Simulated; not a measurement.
# O2NaTl, PBE: a self-consistent calculation at fixed positions

Program: an electronic-structure code (development build), plane waves with its own PAW datasets. The cell matches entry 1538285 of the Crystallography Open Database, at 1.006 times its volume per atom.

## Input

Lengths are in Å, energies in eV and positions fractional. Keys for the starting density, mixing and convergence are left out.

```yaml
crystal:
  lattice:
    - [1.678065, 2.906488, 0.0]
    - [-1.678065, 2.906488, 0.0]
    - [0.0, -1.937659, 5.510064]
  atoms:
    - { symbol: O, position: [0.25, 0.25, 0.75], spin: 0.25 }
    - { symbol: O, position: [0.75, 0.75, 0.25], spin: 0.25 }
    - { symbol: Na, position: [0.5, 0.5, 0.5], spin: 0.25 }
    - { symbol: Tl, position: [0.0, 0.0, 0.0], spin: 0.25 }
kpoints:
  mp_grid: { grid: [6, 6, 3], shift: [0.5, 0.5, 0.5] }
magnetization:
  spin_polarized: true
scf:
  occupations: { method: fermi_dirac, width: 0.0336 }
hamiltonian:
  pseudopotentials: { kind: paw }
  xc: pbe
basis:
  ecutwfc: 420
total_charge: 1.0
```

## Result

- Free energy: -14071.3122 eV per cell, -3517.8280 eV per atom (its zero depends on the PAW datasets)
- Energy extrapolated to zero smearing: -14071.3050 eV per cell
- Valence electrons: 33
- k-points at the start of the run: 33
- Spin: collinear
- Total spin moment of the cell: about 1.0 μB

Electrons near each atom are the smooth valence density's integral over a sphere (radii in Å: O 0.95, Na 1.40, Tl 1.40). The spheres may overlap, only waves up to 11 Å⁻¹ are summed, and the values aren't ionic charges. The spin moments are the program's own, from other spheres that don't overlap.

| Atom | Electrons | Spin moment, μB |
|---|---|---|
| O 1 | 5.37 | 0.49 |
| O 2 | 5.37 | 0.49 |
| Na 3 | 8.38 | 0.00 |
| Tl 4 | 11.02 | 0.03 |

Long-wave Fourier components of the smooth valence density, as its integral over the cell times exp(-iG·r), in electrons:

| h k l | d, Å | Re | Im |
|---|---|---|---|
| 0 0 1 | 5.510 | 2.32 | 0.00 |
| 0 1 0 | 2.863 | -0.03 | 0.00 |
| 1 0 0 | 2.863 | -0.03 | 0.00 |
| 1 1 -1 | 2.863 | -0.03 | 0.00 |
| 0 0 2 | 2.755 | 4.49 | 0.00 |
| 0 1 -1 | 2.742 | 4.43 | 0.00 |
| 1 0 -1 | 2.742 | 4.43 | 0.00 |
| 1 1 0 | 2.742 | 4.41 | 0.00 |
| 0 1 1 | 2.377 | 18.4 | 0.00 |
| 1 0 1 | 2.377 | 18.4 | 0.00 |
| 1 1 -2 | 2.377 | 18.4 | 0.00 |
| 0 1 -2 | 2.183 | -1.15 | 0.00 |
| 1 1 1 | 2.183 | -1.15 | 0.00 |
| 1 0 -2 | 2.183 | -1.15 | 0.00 |

This state isn't known to be the ground state.
